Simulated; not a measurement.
# Ca5Hg10, a composed functional: a self-consistent calculation at fixed positions

Program: an electronic-structure code (development build), plane waves with its own PAW datasets. The cell is a slab in vacuum. It was generated, and needn't be a real material.

## Input

Lengths are in Å, energies in eV and positions fractional. Keys for the starting density, mixing and convergence are left out.

```yaml
crystal:
  lattice:
    - [3.274179, 0.0, 0.0]
    - [-0.105778, -4.991097, 0.0]
    - [0.0, 0.0, 36.93002498]
  atoms:
    - { symbol: Ca, position: [0.981954, 0.923696, 0.23016502] }
    - { symbol: Ca, position: [0.037252, 0.4281, 0.34737963] }
    - { symbol: Ca, position: [0.034967, 0.932793, 0.46200977] }
    - { symbol: Ca, position: [0.071175, 0.429939, 0.57929455] }
    - { symbol: Ca, position: [0.12286, 0.925342, 0.69281717] }
    - { symbol: Hg, position: [0.525693, 0.419524, 0.27031871] }
    - { symbol: Hg, position: [0.5435, 0.929473, 0.38508918] }
    - { symbol: Hg, position: [0.562535, 0.429484, 0.49964154] }
    - { symbol: Hg, position: [0.583763, 0.934463, 0.61680712] }
    - { symbol: Hg, position: [0.621963, 0.437682, 0.73174499] }
    - { symbol: Hg, position: [0.523753, 0.916472, 0.30882973] }
    - { symbol: Hg, position: [0.557632, 0.425062, 0.42517017] }
    - { symbol: Hg, position: [0.567906, 0.932173, 0.53855244] }
    - { symbol: Hg, position: [0.619175, 0.442602, 0.65336688] }
    - { symbol: Hg, position: [0.628689, 0.933206, 0.76983498] }
kpoints:
  mp_grid: { grid: [6, 4, 1], shift: [0.5, 0.0, 0.0] }
magnetization:
  spin_polarized: false
scf:
  occupations: { method: cold, width: 0.01 }
  lower_state_search: "off"
hamiltonian:
  pseudopotentials: { kind: paw }
  xc:
    exchange: { pbe: { weight: 1.0, kappa: 1.155, mu: 0.1081 } }
    correlation: pbesol
efield:
  axis: 3
  dipole_correction: true
basis:
  ecutwfc: 420
```

## Result

- Free energy: -145390.9670 eV per cell, -9692.7311 eV per atom (its zero depends on the PAW datasets)
- Energy extrapolated to zero smearing: -145390.9670 eV per cell
- Valence electrons: 250
- k-points at the start of the run: 12
- Spin: not polarised

Electrons near each atom are the smooth valence density's integral over a sphere (radii in Å: Ca 1.40, Hg 1.40). The spheres may overlap, only waves up to 11 Å⁻¹ are summed, and the values aren't ionic charges.

| Atom | Electrons |
|---|---|
| Ca 1 | 8.39 |
| Ca 2 | 8.46 |
| Ca 3 | 8.47 |
| Ca 4 | 8.45 |
| Ca 5 | 8.45 |
| Hg 6 | 18.62 |
| Hg 7 | 18.66 |
| Hg 8 | 18.67 |
| Hg 9 | 18.68 |
| Hg 10 | 18.61 |
| Hg 11 | 18.66 |
| Hg 12 | 18.68 |
| Hg 13 | 18.65 |
| Hg 14 | 18.68 |
| Hg 15 | 18.54 |

Long-wave Fourier components of the smooth valence density, as its integral over the cell times exp(-iG·r), in electrons:

| h k l | d, Å | Re | Im |
|---|---|---|---|
| 0 0 1 | 36.930 | -134 | 7.17 |
| 0 0 2 | 18.465 | -31.7 | 3.61 |
| 0 0 3 | 12.310 | 34.4 | -6.51 |
| 0 0 4 | 9.232 | 28.3 | -6.25 |
| 0 0 5 | 7.386 | -9.91 | 2.04 |
| 0 0 6 | 6.155 | -23.7 | 14.6 |
| 0 0 7 | 5.276 | -4.94 | -1.50 |
| 0 1 0 | 4.991 | 6.25 | 4.26 |
| 0 1 1 | 4.946 | 0.88 | -0.20 |
| 0 1 -1 | 4.946 | 2.59 | 1.67 |
| 0 1 2 | 4.818 | -5.68 | 0.56 |
| 0 1 -2 | 4.818 | -3.20 | -9.23 |
| 0 1 3 | 4.625 | -5.56 | 9.06 |
| 0 1 -3 | 4.625 | 0.68 | -5.55 |

This state isn't known to be the ground state.
